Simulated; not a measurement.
# YKS2, r2SCAN: a self-consistent calculation at fixed positions

Program: an electronic-structure code (development build), plane waves with its own PAW datasets. The cell is strained, with displaced atoms. It was generated, and needn't be a real material.

## Input

Lengths are in Å, energies in eV and positions fractional. Keys for the starting density, mixing and convergence are left out.

```yaml
crystal:
  lattice:
    - [4.154189, 0.001869, -0.005839]
    - [-2.075476, 3.548671, -0.014836]
    - [-0.01167, -2.403587, 7.462823]
  atoms:
    - { symbol: "Y", position: [0.465136, 0.890703, 0.465829] }
    - { symbol: K, position: [0.062626, 0.148248, 0.046786] }
    - { symbol: S, position: [0.260197, 0.40556, 0.694145] }
    - { symbol: S, position: [0.830369, 0.485959, 0.300249] }
kpoints:
  mp_grid: { grid: [5, 5, 3], shift: [0.5, 0.5, 0.5] }
magnetization:
  spin_polarized: false
scf:
  occupations: { method: gaussian, width: 0.2976 }
  lower_state_search: "off"
hamiltonian:
  pseudopotentials: { kind: paw }
  xc: r2scan
basis:
  ecutwfc: 500
```

## Result

- Free energy: -7221.1136 eV per cell, -1805.2784 eV per atom (its zero depends on the PAW datasets)
- Energy extrapolated to zero smearing: -7221.1136 eV per cell
- Valence electrons: 32
- k-points at the start of the run: 38
- Spin: not polarised

Electrons near each atom are the smooth valence density's integral over a sphere (radii in Å: Y 1.40, K 1.40, S 1.32). The spheres may overlap, only waves up to 11 Å⁻¹ are summed, and the values aren't ionic charges.

| Atom | Electrons |
|---|---|
| Y 1 | 8.83 |
| K 2 | 7.91 |
| S 3 | 5.28 |
| S 4 | 5.57 |

Long-wave Fourier components of the smooth valence density, as the integral over the cell of the density times exp(-iG·r), in electrons:

| h k l | d, Å | Re | Im |
|---|---|---|---|
| 0 0 1 | 7.451 | -5.14 | -4.20 |
| 0 0 2 | 3.725 | 4.98 | -0.83 |
| 1 -1 0 | 3.537 | -0.36 | 5.53 |
| 1 0 0 | 3.537 | 0.87 | -3.95 |
| 0 1 -1 | 3.511 | -0.24 | -6.07 |
| 1 0 -1 | 3.423 | 5.27 | 1.49 |
| 1 -1 1 | 3.415 | 6.04 | 3.50 |
| 0 1 0 | 3.373 | 1.92 | -2.85 |
| 1 -1 -1 | 3.013 | 11.6 | -2.67 |
| 0 1 -2 | 3.010 | 14.6 | 1.11 |
| 1 0 1 | 3.008 | 13.1 | -2.29 |
| 1 0 -2 | 2.808 | 1.81 | 1.18 |
| 1 -1 2 | 2.800 | 2.29 | -1.60 |
| 0 1 1 | 2.766 | 1.02 | -7.21 |

This state isn't known to be the ground state.
